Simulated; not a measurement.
# Lu4Sb4, a composed functional: a self-consistent calculation at fixed positions

Program: an electronic-structure code (development build), plane waves with its own PAW datasets. The cell is a known structure type with other elements put in, at an estimated volume. It was generated, and needn't be a real material.

## Input

Lengths are in Å, energies in eV and positions fractional. Keys for the starting density, mixing and convergence are left out.

```yaml
crystal:
  lattice:
    - [6.494629, 0.0, 0.0]
    - [0.0, 4.033865, 0.0]
    - [0.0, 0.0, 7.168956]
  atoms:
    - { symbol: Lu, position: [0.0053, 0.25, 0.2037] }
    - { symbol: Lu, position: [0.4947, 0.75, 0.7037] }
    - { symbol: Lu, position: [0.5053, 0.25, 0.2963] }
    - { symbol: Lu, position: [0.9947, 0.75, 0.7963] }
    - { symbol: Sb, position: [0.1992, 0.25, 0.5808] }
    - { symbol: Sb, position: [0.3008, 0.75, 0.0808] }
    - { symbol: Sb, position: [0.6992, 0.25, 0.9192] }
    - { symbol: Sb, position: [0.8008, 0.75, 0.4192] }
kpoints:
  mp_grid: { grid: [2, 3, 2], shift: [0, 0, 0] }
magnetization:
  spin_polarized: false
scf:
  occupations: { method: fermi_dirac }
hamiltonian:
  pseudopotentials: { kind: paw }
  xc: { preset: r2scan0, exx: 0.117 }
basis:
  ecutwfc: 500
```

## Result

The hybrid ran on the mesh above. Its free energy and density were then corrected to a 3×5×3 mesh, by adding the change that an r2SCAN run showed between the two meshes.

- Free energy: -84968.9414 eV per cell, -10621.1177 eV per atom (its zero depends on the PAW datasets)
- Valence electrons: 160
- k-points at the start of the run: 8
- Spin: not polarised

Electrons near each atom are the smooth valence density's integral over a sphere (radii in Å: Lu 1.40, Sb 1.40). The spheres may overlap, only waves up to 11 Å⁻¹ are summed, and the values aren't ionic charges.

| Atom | Electrons |
|---|---|
| Lu 1 | 23.04 |
| Lu 2 | 23.04 |
| Lu 3 | 23.04 |
| Lu 4 | 23.04 |
| Sb 5 | 13.49 |
| Sb 6 | 13.49 |
| Sb 7 | 13.49 |
| Sb 8 | 13.49 |

Long-wave Fourier components of the smooth valence density, as its integral over the cell times exp(-iG·r), in electrons:

| h k l | d, Å | Re | Im |
|---|---|---|---|
| 1 0 1 | 4.813 | 11.0 | 0.00 |
| 1 0 -1 | 4.813 | 11.0 | 0.00 |
| 0 0 2 | 3.584 | -41.5 | 0.00 |
| 0 1 1 | 3.515 | -52.0 | 0.00 |
| 0 1 -1 | 3.515 | 52.0 | 0.00 |
| 2 0 0 | 3.247 | 40.7 | 0.00 |
| 1 0 2 | 3.138 | -31.3 | 0.00 |
| 1 0 -2 | 3.138 | 31.3 | 0.00 |
| 1 1 1 | 3.092 | 29.8 | 0.00 |
| 1 1 -1 | 3.092 | 29.8 | 0.00 |
| 1 -1 1 | 3.092 | -29.8 | 0.00 |
| 1 -1 -1 | 3.092 | -29.8 | 0.00 |
| 2 0 1 | 2.958 | 5.90 | 0.00 |
| 2 0 -1 | 2.958 | -5.90 | 0.00 |

This state isn't known to be the ground state.
